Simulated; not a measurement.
# Rh6As4Yb, r2SCAN: a self-consistent calculation at fixed positions

Program: an electronic-structure code (development build), plane waves with its own PAW datasets. The cell is a slab in vacuum. It was generated, and needn't be a real material.

## Input

Lengths are in Å, energies in eV and positions fractional. Keys for the starting density, mixing and convergence are left out.

```yaml
crystal:
  lattice:
    - [7.013071, 0.0, 0.0]
    - [-0.156392, 3.729723, 0.0]
    - [0.0, 0.0, 14.216837]
  atoms:
    - { symbol: Rh, position: [0.553272, 0.515531, 0.213601] }
    - { symbol: Rh, position: [0.33777, 0.489763, 0.390822] }
    - { symbol: Rh, position: [0.140952, 0.522728, 0.212223] }
    - { symbol: As, position: [0.141155, 0.514438, 0.044481] }
    - { symbol: As, position: [0.850595, 0.485923, 0.290232] }
    - { symbol: As, position: [0.567483, 0.522441, 0.055544] }
    - { symbol: As, position: [0.345147, 0.963903, 0.264191] }
    - { symbol: Yb, position: [0.843812, 0.996676, 0.131225] }
    - { symbol: Rh, position: [0.055364, 0.977119, 0.358608] }
    - { symbol: Rh, position: [0.350984, 0.988115, 0.103071] }
    - { symbol: Rh, position: [0.656718, 0.980486, 0.356064] }
kpoints:
  mp_grid: { grid: [3, 5, 1], shift: [0.5, 0.0, 0.0] }
magnetization:
  spin_polarized: false
scf:
  occupations: { method: fermi_dirac }
  lower_state_search: "off"
hamiltonian:
  pseudopotentials: { kind: paw }
  xc: r2scan
basis:
  ecutwfc: 500
```

## Result

- Free energy: -71756.9458 eV per cell, -6523.3587 eV per atom (its zero depends on the PAW datasets)
- Energy extrapolated to zero smearing: -71756.7654 eV per cell
- Valence electrons: 186
- k-points at the start of the run: 8
- Spin: not polarised

Electrons near each atom are the smooth valence density's integral over a sphere (radii in Å: Rh 1.40, As 1.40, Yb 1.40). The spheres may overlap, only waves up to 11 Å⁻¹ are summed, and the values aren't ionic charges.

| Atom | Electrons |
|---|---|
| Rh 1 | 16.81 |
| Rh 2 | 16.11 |
| Rh 3 | 16.78 |
| As 4 | 14.22 |
| As 5 | 14.70 |
| As 6 | 14.41 |
| As 7 | 14.97 |
| Yb 8 | 22.13 |
| Rh 9 | 16.30 |
| Rh 10 | 16.63 |
| Rh 11 | 16.26 |

Long-wave Fourier components of the smooth valence density, as its integral over the cell times exp(-iG·r), in electrons:

| h k l | d, Å | Re | Im |
|---|---|---|---|
| 0 0 1 | 14.217 | 26.1 | -134 |
| 0 0 2 | 7.108 | -32.4 | -12.3 |
| 1 0 0 | 7.007 | -7.36 | -11.9 |
| 1 0 1 | 6.285 | -6.95 | 3.12 |
| 1 0 -1 | 6.285 | 2.16 | -3.85 |
| 1 0 2 | 4.990 | -0.02 | -3.76 |
| 1 0 -2 | 4.990 | -6.22 | -8.37 |
| 0 0 3 | 4.739 | 19.4 | -27.5 |
| 1 0 3 | 3.925 | -2.55 | -0.61 |
| 1 0 -3 | 3.925 | 3.70 | -7.03 |
| 0 1 0 | 3.730 | -4.64 | 11.1 |
| 0 1 1 | 3.608 | -0.48 | 1.35 |
| 0 1 -1 | 3.608 | -16.8 | 4.07 |
| 0 0 4 | 3.554 | -23.9 | -24.0 |

This state isn't known to be the ground state.
